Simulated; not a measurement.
# YbH2, PBE: a self-consistent calculation at fixed positions

Program: an electronic-structure code (development build), plane waves with its own PAW datasets. The cell is a known structure type with other elements put in, then strained and with its atoms displaced. It was generated, and needn't be a real material.

## Input

Lengths are in Å, energies in eV and positions fractional. Keys for the starting density, mixing and convergence are left out.

```yaml
crystal:
  lattice:
    - [-0.046823, 2.587144, 2.518596]
    - [2.448069, 0.037432, 2.43434]
    - [2.502251, 2.557071, -0.01675]
  atoms:
    - { symbol: Yb, position: [0.983729, 0.000689, 0.004932], spin: 1.0 }
    - { symbol: H, position: [0.240845, 0.253725, 0.248738] }
    - { symbol: H, position: [0.742737, 0.749195, 0.754997] }
kpoints:
  mp_grid: { grid: [6, 6, 6], shift: [0.0, 0.5, 0.5] }
magnetization:
  spin_polarized: true
scf:
  occupations: { method: methfessel_paxton, width: 0.0166 }
hamiltonian:
  pseudopotentials: { kind: paw }
  xc: pbe
basis:
  ecutwfc: 420
```

## Result

- Free energy: -13828.3331 eV per cell, -4609.4444 eV per atom (its zero depends on the PAW datasets)
- Energy extrapolated to zero smearing: -13828.3331 eV per cell
- Valence electrons: 26
- k-points at the start of the run: 108
- Spin: collinear
- Total spin moment of the cell: about -0.1 μB

Electrons near each atom are the smooth valence density's integral over a sphere (radii in Å: Yb 1.40, H 0.66). The spheres may overlap, only waves up to 11 Å⁻¹ are summed, and the values aren't ionic charges. The spin moments are the program's own, from other spheres that don't overlap.

| Atom | Electrons | Spin moment, μB |
|---|---|---|
| Yb 1 | 22.18 | -0.06 |
| H 2 | 0.72 | 0.00 |
| H 3 | 0.72 | 0.00 |

Long-wave Fourier components of the smooth valence density, as its integral over the cell times exp(-iG·r), in electrons:

| h k l | d, Å | Re | Im |
|---|---|---|---|
| 1 0 0 | 2.963 | 16.3 | 1.67 |
| 0 0 1 | 2.916 | 16.2 | -0.50 |
| 1 1 1 | 2.888 | 16.0 | 1.07 |
| 0 1 0 | 2.832 | 15.9 | -0.07 |
| 1 0 1 | 2.553 | 13.4 | 1.00 |
| 0 1 1 | 2.497 | 13.2 | -0.49 |
| 1 1 0 | 2.483 | 13.1 | 1.36 |
| 2 1 1 | 1.804 | 11.2 | 1.85 |
| 1 0 -1 | 1.797 | 11.2 | 1.45 |
| 1 1 2 | 1.788 | 11.2 | 0.39 |
| 1 -1 0 | 1.782 | 11.1 | 1.15 |
| 0 1 -1 | 1.756 | 11.0 | 0.27 |
| 1 2 1 | 1.726 | 10.7 | 0.64 |
| 2 0 1 | 1.548 | 8.25 | 1.45 |

This state isn't known to be the ground state.
